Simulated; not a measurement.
# Al3F6KS2O8, r2SCAN: a self-consistent calculation at fixed positions

Program: an electronic-structure code (development build), plane waves with its own PAW datasets. The cell is a stack of two films. It was generated, and needn't be a real material.

## Input

Lengths are in Å, energies in eV and positions fractional. Keys for the starting density, mixing and convergence are left out.

```yaml
crystal:
  lattice:
    - [4.90768, 0.041091, -0.008353]
    - [-2.489423, -4.315621, 0.02313]
    - [-0.022011, -0.05767, 13.04411]
  atoms:
    - { symbol: Al, position: [0.4873, 0.136693, 0.105645] }
    - { symbol: Al, position: [0.131017, 0.448181, 0.302707] }
    - { symbol: F, position: [0.809321, 0.233156, 0.210822] }
    - { symbol: F, position: [0.246807, 0.803223, 0.212202] }
    - { symbol: F, position: [0.391077, 0.372848, 0.210164] }
    - { symbol: F, position: [0.16233, 0.036776, 0.039928] }
    - { symbol: F, position: [0.750407, 0.506797, 0.040367] }
    - { symbol: F, position: [0.57866, 0.90577, 0.031011] }
    - { symbol: K, position: [0.008654, 0.481785, 0.748367] }
    - { symbol: Al, position: [0.037899, 0.48035, 0.445735] }
    - { symbol: S, position: [0.727637, 0.862434, 0.882467] }
    - { symbol: S, position: [0.326666, 0.127994, 0.604231] }
    - { symbol: O, position: [0.710051, 0.84754, 0.762413] }
    - { symbol: O, position: [0.375715, 0.188972, 0.736487] }
    - { symbol: O, position: [0.392344, 0.838948, 0.94123] }
    - { symbol: O, position: [0.032314, 0.180875, 0.931714] }
    - { symbol: O, position: [0.691455, 0.477937, 0.930048] }
    - { symbol: O, position: [0.365958, 0.81899, 0.554148] }
    - { symbol: O, position: [0.674266, 0.458045, 0.564402] }
    - { symbol: O, position: [0.047572, 0.139549, 0.550868] }
kpoints:
  mp_grid: { grid: [4, 4, 2], shift: [0.0, 0.5, 0.0] }
magnetization:
  spin_polarized: false
scf:
  occupations: { method: fermi_dirac, width: 0.0152 }
  lower_state_search: "off"
hamiltonian:
  pseudopotentials: { kind: paw }
  xc: r2scan
basis:
  ecutwfc: 500
```

## Result

- Free energy: -14364.9113 eV per cell, -718.2456 eV per atom (its zero depends on the PAW datasets)
- Energy extrapolated to zero smearing: -14364.9067 eV per cell
- Valence electrons: 120
- k-points at the start of the run: 16
- Spin: not polarised

Electrons near each atom are the smooth valence density's integral over a sphere (radii in Å: Al 1.40, F 0.96, K 1.40, S 1.32, O 0.95). The spheres may overlap, only waves up to 11 Å⁻¹ are summed, and the values aren't ionic charges.

| Atom | Electrons |
|---|---|
| Al 1 | 4.34 |
| Al 2 | 2.88 |
| F 3 | 6.79 |
| F 4 | 6.76 |
| F 5 | 6.77 |
| F 6 | 6.87 |
| F 7 | 6.80 |
| F 8 | 6.91 |
| K 9 | 7.87 |
| Al 10 | 2.09 |
| S 11 | 6.91 |
| S 12 | 6.85 |
| O 13 | 5.73 |
| O 14 | 5.54 |
| O 15 | 5.69 |
| O 16 | 5.63 |
| O 17 | 5.56 |
| O 18 | 5.58 |
| O 19 | 5.61 |
| O 20 | 5.79 |

Long-wave Fourier components of the smooth valence density, as its integral over the cell times exp(-iG·r), in electrons:

| h k l | d, Å | Re | Im |
|---|---|---|---|
| 0 0 1 | 13.044 | 23.0 | 10.9 |
| 0 0 2 | 6.522 | 7.40 | -16.6 |
| 0 0 3 | 4.348 | -1.64 | 18.4 |
| 0 1 0 | 4.295 | 5.40 | -6.87 |
| 1 -1 0 | 4.292 | -3.02 | -4.93 |
| 1 0 0 | 4.231 | -5.80 | -0.86 |
| 0 1 1 | 4.090 | 2.63 | 7.38 |
| 1 -1 -1 | 4.085 | 1.91 | -6.67 |
| 0 1 -1 | 4.069 | 8.63 | 2.12 |
| 1 -1 1 | 4.068 | 0.42 | 7.26 |
| 1 0 1 | 4.026 | -9.56 | 11.0 |
| 1 0 -1 | 4.022 | 3.08 | 7.85 |
| 0 1 2 | 3.601 | 2.28 | 3.53 |
| 1 -1 -2 | 3.597 | 18.1 | -6.28 |

This state isn't known to be the ground state.
